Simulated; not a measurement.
# Tl2Tb2, PBE: a self-consistent calculation at fixed positions

Program: an electronic-structure code (development build), plane waves with its own PAW datasets. The cell is a known structure type with other elements put in, at an estimated volume. It was generated, and needn't be a real material.

## Input

Lengths are in Å, energies in eV and positions fractional. Keys for the starting density, mixing and convergence are left out.

```yaml
crystal:
  lattice:
    - [0.0, 3.110994, 3.110994]
    - [6.221988, 0.0, 6.221988]
    - [3.110994, 3.110994, 0.0]
  atoms:
    - { symbol: Tl, position: [0.0, 0.0, 0.0] }
    - { symbol: Tl, position: [0.0, 0.5, 0.0] }
    - { symbol: Tb, position: [0.5, 0.25, 0.5] }
    - { symbol: Tb, position: [0.5, 0.75, 0.5] }
kpoints:
  mp_grid: { grid: [5, 3, 5], shift: [0.0, 0.0, 0.0] }
magnetization:
  spin_polarized: true
  magnetic_field: -36.38
scf:
  occupations: { method: fermi_dirac }
hamiltonian:
  pseudopotentials: { kind: paw }
  xc: pbe
basis:
  ecutwfc: 420
```

## Result

- Free energy: -42776.1658 eV per cell, -10694.0414 eV per atom (its zero depends on the PAW datasets)
- Energy extrapolated to zero smearing: -42775.8952 eV per cell
- Valence electrons: 64
- k-points at the start of the run: 24
- Spin: collinear
- Total spin moment of the cell: about -12.6 μB

Electrons near each atom are the smooth valence density's integral over a sphere (radii in Å: Tl 1.40, Tb 1.40). The spheres may overlap, only waves up to 11 Å⁻¹ are summed, and the values aren't ionic charges. The spin moments are the program's own, from other spheres that don't overlap.

| Atom | Electrons | Spin moment, μB |
|---|---|---|
| Tl 1 | 11.46 | -0.09 |
| Tl 2 | 11.46 | -0.09 |
| Tb 3 | 16.72 | -5.93 |
| Tb 4 | 16.72 | -5.93 |

Long-wave Fourier components of the smooth valence density, as its integral over the cell times exp(-iG·r), in electrons:

| h k l | d, Å | Re | Im |
|---|---|---|---|
| 1 2 1 | 3.592 | -9.62 | 0.00 |
| 0 0 1 | 3.592 | -9.62 | 0.00 |
| 0 2 0 | 3.592 | -9.60 | 0.00 |
| 1 0 0 | 3.592 | -9.62 | 0.00 |
| 0 2 1 | 3.111 | 37.8 | 0.00 |
| 1 0 1 | 3.111 | 37.8 | 0.00 |
| 1 2 0 | 3.111 | 37.8 | 0.00 |
| 1 4 1 | 2.200 | 26.2 | 0.00 |
| 2 2 1 | 2.200 | 26.3 | 0.00 |
| 0 2 -1 | 2.200 | 26.3 | 0.00 |
| 1 0 -1 | 2.200 | 26.3 | 0.00 |
| 1 2 2 | 2.200 | 26.3 | 0.00 |
| 1 -2 0 | 2.200 | 26.3 | 0.00 |
| 0 4 1 | 1.876 | -7.50 | 0.00 |

This state isn't known to be the ground state. An open f shell has many self-consistent states, and a run often ends in a higher one.
